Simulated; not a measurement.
# AsSn, r2SCAN: a self-consistent calculation at fixed positions

Program: an electronic-structure code (development build), plane waves with its own PAW datasets. The cell is a crystal's, with a point defect. It was generated, and needn't be a real material.

## Input

Lengths are in Å, energies in eV and positions fractional. Keys for the starting density, mixing and convergence are left out.

```yaml
crystal:
  lattice:
    - [-2.250631, -0.012993, 2.231578]
    - [2.210203, 0.035348, 2.19115]
    - [0.048341, 4.447696, 0.022354]
  atoms:
    - { symbol: As, position: [0.017738, 0.959983, 0.051489] }
    - { symbol: Sn, position: [0.510304, 0.532106, 0.487692] }
kpoints:
  mp_grid: { grid: [6, 6, 4], shift: [0.0, 0.5, 0.5] }
magnetization:
  spin_polarized: false
scf:
  occupations: { method: fermi_dirac }
  lower_state_search: "off"
hamiltonian:
  pseudopotentials: { kind: paw }
  xc: r2scan
basis:
  ecutwfc: 500
```

## Result

- Free energy: -10902.3352 eV per cell, -5451.1676 eV per atom (its zero depends on the PAW datasets)
- Energy extrapolated to zero smearing: -10902.3191 eV per cell
- Valence electrons: 29
- k-points at the start of the run: 72
- Spin: not polarised

Electrons near each atom are the smooth valence density's integral over a sphere (radii in Å: As 1.40, Sn 1.40). The spheres may overlap, only waves up to 11 Å⁻¹ are summed, and the values aren't ionic charges.

| Atom | Electrons |
|---|---|
| As 1 | 13.92 |
| Sn 2 | 12.20 |

Long-wave Fourier components of the smooth valence density, as its integral over the cell times exp(-iG·r), in electrons:

| h k l | d, Å | Re | Im |
|---|---|---|---|
| 0 0 1 | 4.447 | 1.08 | -4.69 |
| 1 0 0 | 3.169 | 1.85 | -0.61 |
| 0 1 0 | 3.111 | 1.78 | 4.24 |
| 1 0 -1 | 2.591 | 15.8 | 0.92 |
| 0 1 1 | 2.577 | 15.9 | -1.53 |
| 1 0 1 | 2.571 | 15.1 | -3.71 |
| 0 1 -1 | 2.523 | 14.0 | 2.94 |
| 1 -1 0 | 2.230 | 13.3 | -2.01 |
| 0 0 2 | 2.223 | 12.2 | -3.82 |
| 1 1 0 | 2.211 | 13.5 | -0.45 |
| 1 -1 -1 | 2.011 | 1.90 | -0.59 |
| 1 1 1 | 1.988 | 1.86 | -0.32 |
| 1 -1 1 | 1.976 | 0.43 | -5.51 |
| 1 1 -1 | 1.972 | 1.46 | 4.83 |

This state isn't known to be the ground state.
